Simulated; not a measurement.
# TlS2Ga, PBE: a self-consistent calculation at fixed positions

Program: an electronic-structure code (development build), plane waves with its own PAW datasets. The cell is a known structure type with other elements put in, at an estimated volume. It was generated, and needn't be a real material.

## Input

Lengths are in Å, energies in eV and positions fractional. Keys for the starting density, mixing and convergence are left out.

```yaml
crystal:
  lattice:
    - [3.614143, 0.0, 0.0]
    - [-1.807071, 3.129941, 0.0]
    - [-1.807071, 1.04331, 7.46392]
  atoms:
    - { symbol: Tl, position: [0.1667, 0.8333, 0.5001] }
    - { symbol: S, position: [0.39, 0.61, 0.17] }
    - { symbol: Ga, position: [0.0, 0.0, 0.0] }
    - { symbol: S, position: [0.61, 0.39, 0.83] }
kpoints:
  mp_grid: { grid: [6, 6, 3], shift: [0.5, 0.5, 0.5] }
magnetization:
  spin_polarized: false
scf:
  occupations: { method: fermi_dirac }
  lower_state_search: "off"
hamiltonian:
  pseudopotentials: { kind: paw }
  xc: pbe
basis:
  ecutwfc: 420
```

## Result

- Free energy: -17033.1046 eV per cell, -4258.2762 eV per atom (its zero depends on the PAW datasets)
- Energy extrapolated to zero smearing: -17033.1030 eV per cell
- Valence electrons: 38
- k-points at the start of the run: 33
- Spin: not polarised

Electrons near each atom are the smooth valence density's integral over a sphere (radii in Å: Tl 1.40, S 1.32, Ga 1.40). The spheres may overlap, only waves up to 11 Å⁻¹ are summed, and the values aren't ionic charges.

| Atom | Electrons |
|---|---|
| Tl 1 | 11.16 |
| S 2 | 5.38 |
| Ga 3 | 12.19 |
| S 4 | 5.38 |

Long-wave Fourier components of the smooth valence density, as the integral over the cell of the density times exp(-iG·r), in electrons:

| h k l | d, Å | Re | Im |
|---|---|---|---|
| 0 0 1 | 7.464 | 5.65 | 0.01 |
| 0 0 2 | 3.732 | 14.5 | -0.01 |
| 0 1 0 | 3.100 | 8.41 | 6.20 |
| 1 0 0 | 3.100 | 8.41 | -6.20 |
| 1 -1 -1 | 3.100 | 8.41 | 6.20 |
| 1 -1 0 | 3.014 | 6.60 | -6.03 |
| 0 1 1 | 3.014 | 6.60 | -6.03 |
| 1 0 -1 | 3.014 | 6.60 | 6.03 |
| 1 0 1 | 2.732 | 1.34 | 5.40 |
| 1 -1 -2 | 2.732 | 1.34 | -5.40 |
| 0 1 -1 | 2.732 | 1.34 | -5.40 |
| 0 1 2 | 2.566 | 14.7 | 4.99 |
| 1 0 -2 | 2.566 | 14.7 | -4.99 |
| 1 -1 1 | 2.566 | 14.7 | 4.99 |

This state isn't known to be the ground state.
